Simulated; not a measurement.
# Mg6In6, r2SCAN: a self-consistent calculation at fixed positions

Program: an electronic-structure code (development build), plane waves with its own PAW datasets. The cell is a slab in vacuum. It was generated, and needn't be a real material.

## Input

Lengths are in Å, energies in eV and positions fractional. Keys for the starting density, mixing and convergence are left out.

```yaml
crystal:
  lattice:
    - [6.250514, 0.0, 0.0]
    - [-0.048824, -4.532938, 0.0]
    - [0.0, 0.0, 24.70709971]
  atoms:
    - { symbol: Mg, position: [0.103179, 0.461302, 0.35000578] }
    - { symbol: Mg, position: [0.594167, 0.476855, 0.47564403] }
    - { symbol: Mg, position: [0.052031, 0.488861, 0.59730594] }
    - { symbol: Mg, position: [0.826609, 0.977327, 0.41708152] }
    - { symbol: Mg, position: [0.302782, 0.993615, 0.53404344] }
    - { symbol: Mg, position: [0.794541, 0.032099, 0.65441582] }
    - { symbol: In, position: [0.33826, 0.009298, 0.4013848] }
    - { symbol: In, position: [0.79935, 0.969485, 0.53842181] }
    - { symbol: In, position: [0.26783, 0.033217, 0.65596933] }
    - { symbol: In, position: [0.569828, 0.494802, 0.34403067] }
    - { symbol: In, position: [0.067648, 0.512812, 0.46707542] }
    - { symbol: In, position: [0.564099, 0.554027, 0.60139074] }
kpoints:
  mp_grid: { grid: [3, 4, 1], shift: [0.5, 0.5, 0.0] }
magnetization:
  spin_polarized: false
scf:
  occupations: { method: cold, width: 0.1199 }
  lower_state_search: "off"
hamiltonian:
  pseudopotentials: { kind: paw }
  xc: r2scan
efield:
  axis: 3
  dipole_correction: true
  amplitude: -0.16
basis:
  ecutwfc: 500
```

## Result

- Free energy: -45228.1467 eV per cell, -3769.0122 eV per atom (its zero depends on the PAW datasets)
- Energy extrapolated to zero smearing: -45228.1425 eV per cell
- Valence electrons: 138
- k-points at the start of the run: 6
- Spin: not polarised

Electrons near each atom are the smooth valence density's integral over a sphere (radii in Å: Mg 1.40, In 1.40). The spheres may overlap, only waves up to 11 Å⁻¹ are summed, and the values aren't ionic charges.

| Atom | Electrons |
|---|---|
| Mg 1 | 8.80 |
| Mg 2 | 8.88 |
| Mg 3 | 8.89 |
| Mg 4 | 8.87 |
| Mg 5 | 8.86 |
| Mg 6 | 8.83 |
| In 7 | 11.49 |
| In 8 | 11.57 |
| In 9 | 11.43 |
| In 10 | 11.40 |
| In 11 | 11.52 |
| In 12 | 11.51 |

Long-wave Fourier components of the smooth valence density, as the integral over the cell of the density times exp(-iG·r), in electrons:

| h k l | d, Å | Re | Im |
|---|---|---|---|
| 0 0 1 | 24.707 | -108 | 2.17 |
| 0 0 2 | 12.354 | 40.5 | -2.60 |
| 0 0 3 | 8.236 | 16.5 | 1.12 |
| 1 0 0 | 6.250 | -2.23 | -0.73 |
| 0 0 4 | 6.177 | -32.0 | 0.94 |
| 1 0 1 | 6.059 | -1.40 | 2.08 |
| 1 0 -1 | 6.059 | 1.80 | -3.94 |
| 1 0 2 | 5.577 | 7.57 | 2.04 |
| 1 0 -2 | 5.577 | 0.15 | 6.71 |
| 1 0 3 | 4.979 | -10.9 | -8.25 |
| 1 0 -3 | 4.979 | -1.10 | -4.65 |
| 0 0 5 | 4.941 | 12.4 | -2.14 |
| 0 1 0 | 4.533 | 0.28 | -0.86 |
| 0 1 1 | 4.458 | -1.13 | 15.5 |

This state isn't known to be the ground state.
